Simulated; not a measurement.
# Hg3SnNa2, a composed functional: a self-consistent calculation at fixed positions

Program: an electronic-structure code (development build), plane waves with its own PAW datasets. The cell is a crystal's, with a point defect. It was generated, and needn't be a real material.

## Input

Lengths are in Å, energies in eV and positions fractional. Keys for the starting density, mixing and convergence are left out.

```yaml
crystal:
  lattice:
    - [2.614638, 4.502546, 0.030928]
    - [-2.289956, 4.338031, 3.19203]
    - [2.420205, -4.36735, 3.332943]
  atoms:
    - { symbol: Hg, position: [0.338426, 0.454042, 0.107299] }
    - { symbol: Sn, position: [0.335825, 0.878433, 0.579012] }
    - { symbol: Hg, position: [0.683356, 0.077996, 0.439341] }
    - { symbol: Hg, position: [0.641524, 0.60991, 0.902483] }
    - { symbol: Na, position: [0.017567, 0.000846, 0.040564] }
    - { symbol: Na, position: [0.005059, 0.462114, 0.479223] }
kpoints:
  mp_grid: { grid: [4, 4, 4], shift: [0.5, 0.5, 0.5] }
magnetization:
  spin_polarized: false
scf:
  occupations: { method: fermi_dirac, width: 0.0483 }
  lower_state_search: "off"
hamiltonian:
  pseudopotentials: { kind: paw }
  xc: { exchange: { b88: 0.89, rpbe: 0.11 }, correlation: lyp }
basis:
  ecutwfc: 420
```

## Result

- Free energy: -50532.2733 eV per cell, -8422.0456 eV per atom (its zero depends on the PAW datasets)
- Energy extrapolated to zero smearing: -50532.2646 eV per cell
- Valence electrons: 92
- k-points at the start of the run: 32
- Spin: not polarised

Electrons near each atom are the smooth valence density's integral over a sphere (radii in Å: Hg 1.40, Sn 1.40, Na 1.40). The spheres may overlap, only waves up to 11 Å⁻¹ are summed, and the values aren't ionic charges.

| Atom | Electrons |
|---|---|
| Hg 1 | 18.63 |
| Sn 2 | 12.38 |
| Hg 3 | 18.63 |
| Hg 4 | 18.71 |
| Na 5 | 8.29 |
| Na 6 | 8.28 |

Long-wave Fourier components of the smooth valence density, as its integral over the cell times exp(-iG·r), in electrons:

| h k l | d, Å | Re | Im |
|---|---|---|---|
| 0 0 1 | 5.262 | 1.15 | -4.71 |
| 0 1 0 | 5.063 | -5.82 | 3.91 |
| 1 0 0 | 4.441 | -15.3 | 3.16 |
| 1 1 -1 | 4.421 | -14.6 | -3.00 |
| 0 1 -1 | 4.220 | -11.6 | 6.92 |
| 1 1 0 | 4.092 | 7.35 | 2.49 |
| 1 0 -1 | 4.045 | 1.78 | -2.84 |
| 0 1 1 | 3.260 | -34.3 | 5.92 |
| 1 0 1 | 2.981 | -8.18 | -8.30 |
| 1 1 -2 | 2.951 | -6.35 | 10.1 |
| 1 2 -1 | 2.896 | 2.06 | -13.8 |
| 1 -1 0 | 2.890 | 3.94 | 12.0 |
| 1 1 1 | 2.668 | 32.6 | -6.48 |
| 1 0 -2 | 2.638 | 32.3 | 6.30 |

This state isn't known to be the ground state.
